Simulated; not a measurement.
# K4Ag2Sb2, a composed functional: a self-consistent calculation at fixed positions

Program: an electronic-structure code (development build), plane waves with its own PAW datasets. The cell is strained, with displaced atoms. It was generated, and needn't be a real material.

## Input

Lengths are in Å, energies in eV and positions fractional. Keys for the starting density, mixing and convergence are left out.

```yaml
crystal:
  lattice:
    - [5.249658, 4.017657, -0.006232]
    - [5.172307, -3.920245, 0.088791]
    - [-0.049662, 0.071984, -6.278601]
  atoms:
    - { symbol: K, position: [0.68501, 0.971617, 0.774084] }
    - { symbol: K, position: [0.283578, 0.026361, 0.246917] }
    - { symbol: K, position: [0.971896, 0.651915, 0.273801] }
    - { symbol: K, position: [0.033909, 0.300578, 0.732183] }
    - { symbol: Ag, position: [0.482381, 0.482524, 0.998123] }
    - { symbol: Ag, position: [0.521061, 0.50209, 0.495687] }
    - { symbol: Sb, position: [0.242227, 0.769981, 0.749554] }
    - { symbol: Sb, position: [0.779526, 0.253791, 0.24896] }
kpoints:
  mp_grid: { grid: [2, 2, 2], shift: [0, 0, 0] }
magnetization:
  spin_polarized: false
scf:
  occupations: { method: fermi_dirac }
hamiltonian:
  pseudopotentials: { kind: paw }
  xc:
    exchange: hjs_pbesol
    correlation: pbesol
    exx: { coeff: 0.336, omega: 0.214 }
basis:
  ecutwfc: 420
```

## Result

The hybrid ran on the mesh above. Its free energy and density were then corrected to a 3×3×3 mesh, by adding the change that a PBEsol run showed between the two meshes.

- Free energy: -34092.9522 eV per cell, -4261.6190 eV per atom (its zero depends on the PAW datasets)
- Valence electrons: 104
- k-points at the start of the run: 8
- Spin: not polarised

Electrons near each atom are the smooth valence density's integral over a sphere (radii in Å: K 1.40, Ag 1.40, Sb 1.40). The spheres may overlap, only waves up to 11 Å⁻¹ are summed, and the values aren't ionic charges.

| Atom | Electrons |
|---|---|
| K 1 | 7.84 |
| K 2 | 7.85 |
| K 3 | 7.86 |
| K 4 | 7.85 |
| Ag 5 | 18.11 |
| Ag 6 | 18.18 |
| Sb 7 | 13.22 |
| Sb 8 | 13.29 |

Long-wave Fourier components of the smooth valence density, as the integral over the cell of the density times exp(-iG·r), in electrons:

| h k l | d, Å | Re | Im |
|---|---|---|---|
| 1 0 0 | 6.373 | -20.8 | -0.56 |
| 0 0 1 | 6.277 | -0.62 | -0.31 |
| 0 1 0 | 6.255 | -24.7 | -2.65 |
| 1 1 0 | 5.210 | 41.9 | -4.16 |
| 0 1 -1 | 4.495 | 16.0 | -5.63 |
| 1 0 1 | 4.492 | 11.3 | -5.53 |
| 1 0 -1 | 4.452 | -15.5 | -0.36 |
| 0 1 1 | 4.369 | -11.9 | 1.59 |
| 1 1 -1 | 4.041 | 3.10 | 5.95 |
| 1 1 1 | 3.977 | -2.50 | 6.11 |
| 1 -1 0 | 3.968 | 2.99 | -1.50 |
| 1 -1 1 | 3.390 | -17.8 | 3.09 |
| 1 -1 -1 | 3.318 | 18.1 | 1.90 |
| 2 1 0 | 3.205 | -37.2 | -3.78 |

This state isn't known to be the ground state.
